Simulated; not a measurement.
# CeSi2Cr2C, PBE: a self-consistent calculation at fixed positions

Program: an electronic-structure code (development build), plane waves with its own PAW datasets. The cell is strained, with displaced atoms. It was generated, and needn't be a real material.

## Input

Lengths are in Å, energies in eV and positions fractional. Keys for the starting density, mixing and convergence are left out.

```yaml
crystal:
  lattice:
    - [4.103669, -0.037049, 0.004377]
    - [-0.037049, 3.923474, 0.086384]
    - [0.005766, 0.113779, 5.421249]
  atoms:
    - { symbol: Ce, position: [0.974918, 0.032224, 0.025381] }
    - { symbol: Si, position: [0.47975, 0.491056, 0.265277] }
    - { symbol: Si, position: [0.496721, 0.458423, 0.777582] }
    - { symbol: Cr, position: [0.01911, 0.54568, 0.533677] }
    - { symbol: Cr, position: [0.48878, 0.000635, 0.522076] }
    - { symbol: C, position: [0.017204, 0.986164, 0.498971] }
kpoints:
  mp_grid: { grid: [5, 5, 4], shift: [0.5, 0.0, 0.0] }
magnetization:
  spin_polarized: false
scf:
  occupations: { method: fermi_dirac }
  lower_state_search: "off"
hamiltonian:
  pseudopotentials: { kind: paw }
  xc: pbe
basis:
  ecutwfc: 420
```

## Result

- Free energy: -14855.6649 eV per cell, -2475.9441 eV per atom (its zero depends on the PAW datasets)
- Energy extrapolated to zero smearing: -14855.5469 eV per cell
- Valence electrons: 52
- k-points at the start of the run: 51
- Spin: not polarised

Electrons near each atom are the smooth valence density's integral over a sphere (radii in Å: Ce 1.40, Si 1.40, Cr 1.40, C 1.06). The spheres may overlap, only waves up to 11 Å⁻¹ are summed, and the values aren't ionic charges.

| Atom | Electrons |
|---|---|
| Ce 1 | 9.39 |
| Si 2 | 3.63 |
| Si 3 | 3.71 |
| Cr 4 | 14.30 |
| Cr 5 | 14.12 |
| C 6 | 4.03 |

Long-wave Fourier components of the smooth valence density, as its integral over the cell times exp(-iG·r), in electrons:

| h k l | d, Å | Re | Im |
|---|---|---|---|
| 0 0 1 | 5.417 | -18.7 | 2.83 |
| 1 0 0 | 4.103 | 5.70 | -1.67 |
| 0 1 0 | 3.920 | 6.09 | 1.36 |
| 1 0 1 | 3.275 | 3.02 | 2.87 |
| 1 0 -1 | 3.267 | 2.33 | 3.16 |
| 0 1 1 | 3.243 | 1.39 | -5.48 |
| 0 1 -1 | 3.113 | 2.15 | -2.57 |
| 1 -1 0 | 2.861 | -10.2 | -1.40 |
| 1 1 0 | 2.809 | -9.34 | 3.25 |
| 0 0 2 | 2.709 | 20.4 | -6.70 |
| 1 -1 -1 | 2.561 | 16.7 | 6.92 |
| 1 1 1 | 2.527 | 16.1 | -6.06 |
| 1 -1 1 | 2.500 | 17.7 | 0.09 |
| 1 1 -1 | 2.461 | 17.0 | 0.42 |

This state isn't known to be the ground state.
